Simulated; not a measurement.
# Fe2Al2, PBE: a self-consistent calculation at fixed positions

Program: an electronic-structure code (development build), plane waves with its own PAW datasets. The cell is strained, with displaced atoms. It was generated, and needn't be a real material.

## Input

Lengths are in Å, energies in eV and positions fractional. Keys for the starting density, mixing and convergence are left out.

```yaml
crystal:
  lattice:
    - [2.911822, -0.008222, -2.884783]
    - [-0.013399, 2.923378, -0.005178]
    - [2.951542, -0.018577, 2.924503]
  atoms:
    - { symbol: Fe, position: [0.035259, 0.492456, 0.454491] }
    - { symbol: Fe, position: [0.526709, 0.588162, 0.006871] }
    - { symbol: Al, position: [0.030664, 0.935976, 0.926165] }
    - { symbol: Al, position: [0.513205, 0.983724, 0.44115] }
kpoints:
  mp_grid: { grid: [5, 6, 4], shift: [0.5, 0.5, 0.0] }
magnetization:
  spin_polarized: false
scf:
  occupations: { method: fermi_dirac }
  lower_state_search: "off"
hamiltonian:
  pseudopotentials: { kind: paw }
  xc: pbe
basis:
  ecutwfc: 420
```

## Result

- Free energy: -10036.1499 eV per cell, -2509.0375 eV per atom (its zero depends on the PAW datasets)
- Energy extrapolated to zero smearing: -10036.0528 eV per cell
- Valence electrons: 38
- k-points at the start of the run: 60
- Spin: not polarised

Electrons near each atom are the smooth valence density's integral over a sphere (radii in Å: Fe 1.40, Al 1.40). The spheres may overlap, only waves up to 11 Å⁻¹ are summed, and the values aren't ionic charges.

| Atom | Electrons |
|---|---|
| Fe 1 | 15.98 |
| Fe 2 | 16.09 |
| Al 3 | 2.65 |
| Al 4 | 2.75 |

Long-wave Fourier components of the smooth valence density, as its integral over the cell times exp(-iG·r), in electrons:

| h k l | d, Å | Re | Im |
|---|---|---|---|
| 0 0 1 | 4.155 | 0.49 | -4.25 |
| 1 0 0 | 4.099 | -0.18 | -0.86 |
| 1 0 1 | 2.931 | -21.5 | 2.01 |
| 0 1 0 | 2.923 | -20.0 | 5.79 |
| 1 0 -1 | 2.904 | -20.3 | 6.33 |
| 0 1 -1 | 2.401 | 0.96 | 2.54 |
| 1 -1 0 | 2.384 | -0.40 | 6.27 |
| 0 1 1 | 2.381 | 1.18 | 8.77 |
| 1 1 0 | 2.376 | -2.30 | -4.75 |
| 1 -1 1 | 2.079 | 16.7 | 3.06 |
| 0 0 2 | 2.077 | 15.8 | 3.79 |
| 1 1 -1 | 2.064 | 14.3 | -9.18 |
| 1 1 1 | 2.061 | 14.5 | -5.08 |
| 1 -1 -1 | 2.057 | 14.9 | -0.80 |

This state isn't known to be the ground state.
